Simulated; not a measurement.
# Hg3Ge2S8K2, a composed functional: a self-consistent calculation at fixed positions

Program: an electronic-structure code (development build), plane waves with its own PAW datasets. The cell is strained, with displaced atoms. It was generated, and needn't be a real material.

## Input

Lengths are in Å, energies in eV and positions fractional. Keys for the starting density, mixing and convergence are left out.

```yaml
crystal:
  lattice:
    - [4.783271, 4.113926, 0.095497]
    - [4.8216, -4.157912, -0.065682]
    - [0.752139, -0.18927, -9.479992]
  atoms:
    - { symbol: Hg, position: [0.625677, 0.37079, 0.496849] }
    - { symbol: Hg, position: [0.154574, 0.856347, 0.512362] }
    - { symbol: Hg, position: [0.486811, 0.522383, 0.998972] }
    - { symbol: Ge, position: [0.095152, 0.42311, 0.259137] }
    - { symbol: Ge, position: [0.57875, 0.898088, 0.730887] }
    - { symbol: S, position: [0.226502, 0.258015, 0.46268] }
    - { symbol: S, position: [0.753873, 0.776478, 0.543528] }
    - { symbol: S, position: [0.233578, 0.271138, 0.080624] }
    - { symbol: S, position: [0.713292, 0.762775, 0.909025] }
    - { symbol: S, position: [0.756179, 0.391709, 0.262664] }
    - { symbol: S, position: [0.598452, 0.251257, 0.734876] }
    - { symbol: S, position: [0.162737, 0.76295, 0.242789] }
    - { symbol: S, position: [0.227366, 0.837207, 0.742215] }
    - { symbol: K, position: [0.624217, 0.942568, 0.227437] }
    - { symbol: K, position: [0.05367, 0.350064, 0.77413] }
kpoints:
  mp_grid: { grid: [3, 3, 2], shift: [0.5, 0.5, 0.0] }
magnetization:
  spin_polarized: false
scf:
  occupations: { method: fermi_dirac }
  lower_state_search: "off"
hamiltonian:
  pseudopotentials: { kind: paw }
  xc: { exchange: r2scan, correlation: pbe }
basis:
  ecutwfc: 500
```

## Result

- Free energy: -60424.0795 eV per cell, -4028.2720 eV per atom (its zero depends on the PAW datasets)
- Energy extrapolated to zero smearing: -60424.0795 eV per cell
- Valence electrons: 154
- k-points at the start of the run: 10
- Spin: not polarised

Electrons near each atom are the smooth valence density's integral over a sphere (radii in Å: Hg 1.40, Ge 1.40, S 1.32, K 1.40). The spheres may overlap, only waves up to 11 Å⁻¹ are summed, and the values aren't ionic charges.

| Atom | Electrons |
|---|---|
| Hg 1 | 18.67 |
| Hg 2 | 18.66 |
| Hg 3 | 18.56 |
| Ge 4 | 13.46 |
| Ge 5 | 13.58 |
| S 6 | 5.39 |
| S 7 | 5.41 |
| S 8 | 5.46 |
| S 9 | 5.68 |
| S 10 | 5.52 |
| S 11 | 5.46 |
| S 12 | 5.31 |
| S 13 | 5.49 |
| K 14 | 7.83 |
| K 15 | 7.83 |

Long-wave Fourier components of the smooth valence density, as its integral over the cell times exp(-iG·r), in electrons:

| h k l | d, Å | Re | Im |
|---|---|---|---|
| 0 0 1 | 9.477 | -21.1 | 1.63 |
| 0 1 0 | 6.277 | -17.7 | 2.87 |
| 1 0 0 | 6.239 | -19.2 | -3.24 |
| 0 1 1 | 5.436 | -26.9 | 17.8 |
| 1 0 1 | 5.259 | -22.4 | -14.7 |
| 1 0 -1 | 5.164 | -5.94 | 14.1 |
| 0 1 -1 | 5.052 | -5.76 | -15.4 |
| 1 1 0 | 4.788 | 9.53 | -2.96 |
| 0 0 2 | 4.738 | 7.03 | -3.96 |
| 1 1 1 | 4.410 | -8.50 | 0.50 |
| 1 1 -1 | 4.149 | -20.6 | -2.22 |
| 1 -1 0 | 4.133 | -0.21 | -2.30 |
| 0 1 2 | 3.935 | -12.1 | -5.55 |
| 1 -1 -1 | 3.844 | 18.3 | 31.0 |

This state isn't known to be the ground state.
